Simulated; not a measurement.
# CaTiO3, r2SCAN: a self-consistent calculation at fixed positions

Program: an electronic-structure code (development build), plane waves with its own PAW datasets. The cell is a slab in vacuum. It was generated, and needn't be a real material.

## Input

Lengths are in Å, energies in eV and positions fractional. Keys for the starting density, mixing and convergence are left out.

```yaml
crystal:
  lattice:
    - [3.901704, 0.0, 0.0]
    - [0.065556, 3.873332, 0.0]
    - [0.0, 0.0, 19.03432593]
  atoms:
    - { symbol: Ca, position: [0.018013, 0.499142, 0.45886216] }
    - { symbol: Ti, position: [0.460097, 0.978315, 0.55343835] }
    - { symbol: O, position: [0.976118, 0.984002, 0.53778793] }
    - { symbol: O, position: [0.496924, 0.485478, 0.53947861] }
    - { symbol: O, position: [0.520307, 0.005675, 0.44656165] }
kpoints:
  mp_grid: { grid: [5, 5, 1], shift: [0.5, 0.0, 0.0] }
magnetization:
  spin_polarized: false
scf:
  occupations: { method: methfessel_paxton, width: 0.1356 }
  lower_state_search: "off"
hamiltonian:
  pseudopotentials: { kind: paw }
  xc: r2scan
efield:
  axis: 3
  dipole_correction: true
  amplitude: -0.055
basis:
  ecutwfc: 500
```

## Result

- Free energy: -6037.5787 eV per cell, -1207.5157 eV per atom (its zero depends on the PAW datasets)
- Energy extrapolated to zero smearing: -6037.5787 eV per cell
- Valence electrons: 40
- k-points at the start of the run: 13
- Spin: not polarised

Electrons near each atom are the smooth valence density's integral over a sphere (radii in Å: Ca 1.40, Ti 1.40, O 0.95). The spheres may overlap, only waves up to 11 Å⁻¹ are summed, and the values aren't ionic charges.

| Atom | Electrons |
|---|---|
| Ca 1 | 8.38 |
| Ti 2 | 11.51 |
| O 3 | 5.73 |
| O 4 | 5.74 |
| O 5 | 5.56 |

Long-wave Fourier components of the smooth valence density, as its integral over the cell times exp(-iG·r), in electrons:

| h k l | d, Å | Re | Im |
|---|---|---|---|
| 0 0 1 | 19.034 | -37.9 | 2.27 |
| 0 0 2 | 9.517 | 32.0 | -4.22 |
| 0 0 3 | 6.345 | -23.3 | 5.62 |
| 0 0 4 | 4.759 | 13.5 | -6.36 |
| 1 0 0 | 3.901 | -6.71 | -1.52 |
| 0 1 0 | 3.873 | 6.80 | 0.97 |
| 1 0 1 | 3.822 | 6.66 | -1.12 |
| 1 0 -1 | 3.822 | 5.58 | 3.97 |
| 0 0 5 | 3.807 | -3.99 | 6.44 |
| 0 1 1 | 3.796 | -6.68 | 1.56 |
| 0 1 -1 | 3.796 | -5.79 | -3.38 |
| 1 0 2 | 3.610 | -5.48 | 3.62 |
| 1 0 -2 | 3.610 | -3.51 | -5.92 |
| 0 1 2 | 3.588 | 5.48 | -3.90 |

This state isn't known to be the ground state.
